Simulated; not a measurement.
# Ru2ErGe2, LDA: a self-consistent calculation at fixed positions

Program: an electronic-structure code (development build), plane waves with its own PAW datasets. The cell is a known structure type with other elements put in, at an estimated volume. It was generated, and needn't be a real material.

## Input

Lengths are in Å, energies in eV and positions fractional. Keys for the starting density, mixing and convergence are left out.

```yaml
crystal:
  lattice:
    - [0.0, 4.19920329, 0.0]
    - [4.19920329, 0.0, 0.0]
    - [2.09960215, 2.09960215, -4.91399354]
  atoms:
    - { symbol: Ru, position: [0.75, 0.25, 0.5] }
    - { symbol: Ru, position: [0.25, 0.75, 0.5] }
    - { symbol: Er, position: [0.0, 0.0, 0.0] }
    - { symbol: Ge, position: [0.369, 0.369, 0.262] }
    - { symbol: Ge, position: [0.631, 0.631, 0.738] }
kpoints:
  mp_grid: { grid: [5, 5, 4], shift: [0.5, 0.5, 0.5] }
magnetization:
  spin_polarized: false
scf:
  occupations: { method: fermi_dirac, width: 0.0582 }
  lower_state_search: "off"
hamiltonian:
  pseudopotentials: { kind: paw }
  xc: lda
basis:
  ecutwfc: 420
```

## Result

- Free energy: -31812.6535 eV per cell, -6362.5307 eV per atom (its zero depends on the PAW datasets)
- Energy extrapolated to zero smearing: -31812.4938 eV per cell
- Valence electrons: 82
- k-points at the start of the run: 30
- Spin: not polarised

Electrons near each atom are the smooth valence density's integral over a sphere (radii in Å: Ru 1.40, Er 1.40, Ge 1.40). The spheres may overlap, only waves up to 11 Å⁻¹ are summed, and the values aren't ionic charges.

| Atom | Electrons |
|---|---|
| Ru 1 | 15.47 |
| Ru 2 | 15.47 |
| Er 3 | 19.98 |
| Ge 4 | 13.61 |
| Ge 5 | 13.61 |

Long-wave Fourier components of the smooth valence density, as its integral over the cell times exp(-iG·r), in electrons:

| h k l | d, Å | Re | Im |
|---|---|---|---|
| 0 0 1 | 4.914 | -9.80 | 0.00 |
| 0 1 0 | 3.861 | 1.80 | 0.00 |
| 0 1 1 | 3.861 | 1.80 | 0.00 |
| 1 0 0 | 3.861 | 1.80 | 0.00 |
| 1 0 1 | 3.861 | 1.80 | 0.00 |
| 1 1 1 | 2.969 | 14.5 | 0.00 |
| 1 -1 0 | 2.969 | 14.5 | 0.00 |
| 0 1 2 | 2.583 | 26.9 | 0.00 |
| 0 1 -1 | 2.583 | 26.9 | 0.00 |
| 1 0 2 | 2.583 | 26.9 | 0.00 |
| 1 0 -1 | 2.583 | 26.9 | 0.00 |
| 1 -1 1 | 2.541 | 27.8 | 0.00 |
| 1 -1 -1 | 2.541 | 27.8 | 0.00 |
| 1 1 0 | 2.541 | 27.8 | 0.00 |

This state isn't known to be the ground state.
